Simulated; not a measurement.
# Y2As2Se8, r2SCAN: a self-consistent calculation at fixed positions

Program: an electronic-structure code (development build), plane waves with its own PAW datasets. The cell is a known structure type with other elements put in, at an estimated volume. It was generated, and needn't be a real material.

## Input

Lengths are in Å, energies in eV and positions fractional. Keys for the starting density, mixing and convergence are left out.

```yaml
crystal:
  lattice:
    - [-4.325506, 4.325506, 3.935646]
    - [4.325506, -4.325506, 3.935646]
    - [4.325506, 4.325506, -3.935646]
  atoms:
    - { symbol: "Y", position: [0.0, 0.0, 0.0] }
    - { symbol: "Y", position: [0.75, 0.25, 0.5] }
    - { symbol: As, position: [0.5, 0.5, 0.0] }
    - { symbol: As, position: [0.25, 0.75, 0.5] }
    - { symbol: Se, position: [0.477, 0.301, 0.176] }
    - { symbol: Se, position: [0.051, 0.375, 0.324] }
    - { symbol: Se, position: [0.125, 0.301, 0.824] }
    - { symbol: Se, position: [0.051, 0.727, 0.676] }
    - { symbol: Se, position: [0.273, 0.949, 0.324] }
    - { symbol: Se, position: [0.699, 0.523, 0.824] }
    - { symbol: Se, position: [0.625, 0.949, 0.676] }
    - { symbol: Se, position: [0.699, 0.875, 0.176] }
kpoints:
  mp_grid: { grid: [3, 3, 3], shift: [0.0, 0.0, 0.0] }
magnetization:
  spin_polarized: false
scf:
  occupations: { method: fermi_dirac }
  lower_state_search: "off"
hamiltonian:
  pseudopotentials: { kind: paw }
  xc: r2scan
basis:
  ecutwfc: 500
```

## Result

- Free energy: -61280.5725 eV per cell, -5106.7144 eV per atom (its zero depends on the PAW datasets)
- Energy extrapolated to zero smearing: -61280.5600 eV per cell
- Valence electrons: 180
- k-points at the start of the run: 6
- Spin: not polarised

Electrons near each atom are the smooth valence density's integral over a sphere (radii in Å: Y 1.40, As 1.40, Se 1.40). The spheres may overlap, only waves up to 11 Å⁻¹ are summed, and the values aren't ionic charges.

| Atom | Electrons |
|---|---|
| Y 1 | 8.91 |
| Y 2 | 8.91 |
| As 3 | 14.84 |
| As 4 | 14.84 |
| Se 5 | 15.33 |
| Se 6 | 15.33 |
| Se 7 | 15.33 |
| Se 8 | 15.33 |
| Se 9 | 15.33 |
| Se 10 | 15.33 |
| Se 11 | 15.33 |
| Se 12 | 15.33 |

Long-wave Fourier components of the smooth valence density, as its integral over the cell times exp(-iG·r), in electrons:

| h k l | d, Å | Re | Im |
|---|---|---|---|
| 0 1 0 | 5.822 | -2.59 | 2.59 |
| 0 1 -1 | 5.822 | -2.59 | -2.59 |
| 1 0 0 | 5.822 | -2.59 | -2.59 |
| 1 0 -1 | 5.822 | -2.59 | 2.59 |
| 1 -1 1 | 4.325 | 59.2 | 0.00 |
| 1 -1 -1 | 4.325 | 59.2 | 0.00 |
| 0 1 1 | 3.472 | -27.1 | -27.1 |
| 0 1 -2 | 3.472 | -27.1 | 27.1 |
| 1 0 1 | 3.472 | -27.1 | 27.1 |
| 1 0 -2 | 3.472 | -27.1 | -27.1 |
| 1 -2 0 | 3.472 | -27.1 | 27.1 |
| 1 -2 1 | 3.472 | -27.1 | -27.1 |
| 2 -1 0 | 3.472 | -27.1 | 27.1 |
| 2 -1 -1 | 3.472 | -27.1 | -27.1 |

This state isn't known to be the ground state.
